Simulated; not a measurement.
# Cs2Yb2Sb2, PBE +U: a self-consistent calculation at fixed positions

Program: an electronic-structure code (development build), plane waves with its own PAW datasets. The cell is a known structure type with other elements put in, at an estimated volume. It was generated, and needn't be a real material.

## Input

Lengths are in Å, energies in eV and positions fractional. Keys for the starting density, mixing and convergence are left out.

```yaml
crystal:
  lattice:
    - [5.23103404, 0.0, 0.0]
    - [-2.61551752, 4.53021279, 0.0]
    - [0.0, 0.0, 8.71827787]
  atoms:
    - { symbol: Cs, position: [0.3333, 0.6667, 0.0462] }
    - { symbol: Cs, position: [0.6666, 0.3333, 0.5462] }
    - { symbol: Yb, position: [0.0, 0.0, 0.25] }
    - { symbol: Yb, position: [0.0, 0.0, 0.75] }
    - { symbol: Sb, position: [0.3333, 0.6667, 0.4733] }
    - { symbol: Sb, position: [0.6666, 0.3333, 0.9733] }
kpoints:
  mp_grid: { grid: [4, 4, 2], shift: [0.0, 0.0, 0.0] }
magnetization:
  spin_polarized: true
scf:
  occupations: { method: fermi_dirac, width: 0.0628 }
hamiltonian:
  pseudopotentials: { kind: paw }
  xc: pbe
  hubbard:
    projectors: all-electron-ortho-atomic
    sites: [{ species: Yb, l: f, u_eff: 2.04 }]
basis:
  ecutwfc: 420
```

## Result

- Free energy: -51899.5320 eV per cell, -8649.9220 eV per atom (its zero depends on the PAW datasets)
- Energy extrapolated to zero smearing: -51899.5272 eV per cell
- Valence electrons: 96
- k-points at the start of the run: 14
- Spin: collinear, with every site's spin moment under 0.01 μB

Electrons near each atom are the smooth valence density's integral over a sphere (radii in Å: Cs 1.40, Yb 1.40, Sb 1.40). The spheres may overlap, only waves up to 11 Å⁻¹ are summed, and the values aren't ionic charges.

| Atom | Electrons |
|---|---|
| Cs 1 | 6.83 |
| Cs 2 | 6.83 |
| Yb 3 | 21.98 |
| Yb 4 | 21.98 |
| Sb 5 | 13.20 |
| Sb 6 | 13.20 |

Long-wave Fourier components of the smooth valence density, as its integral over the cell times exp(-iG·r), in electrons:

| h k l | d, Å | Re | Im |
|---|---|---|---|
| 0 1 0 | 4.530 | 22.5 | 0.00 |
| 1 0 0 | 4.530 | 22.5 | -0.01 |
| 1 -1 0 | 4.530 | 22.5 | -0.01 |
| 0 0 2 | 4.359 | -8.55 | 1.99 |
| 0 1 1 | 4.020 | 5.53 | -11.0 |
| 0 1 -1 | 4.020 | -5.53 | -11.0 |
| 1 0 1 | 4.020 | -5.54 | 11.0 |
| 1 0 -1 | 4.020 | 5.53 | 11.0 |
| 1 -1 1 | 4.020 | 5.54 | -11.0 |
| 1 -1 -1 | 4.020 | -5.53 | -11.0 |
| 0 1 2 | 3.141 | -45.2 | -1.19 |
| 0 1 -2 | 3.141 | -45.2 | 1.19 |
| 1 0 2 | 3.141 | -45.2 | -1.20 |
| 1 0 -2 | 3.141 | -45.2 | 1.19 |

This state isn't known to be the ground state.
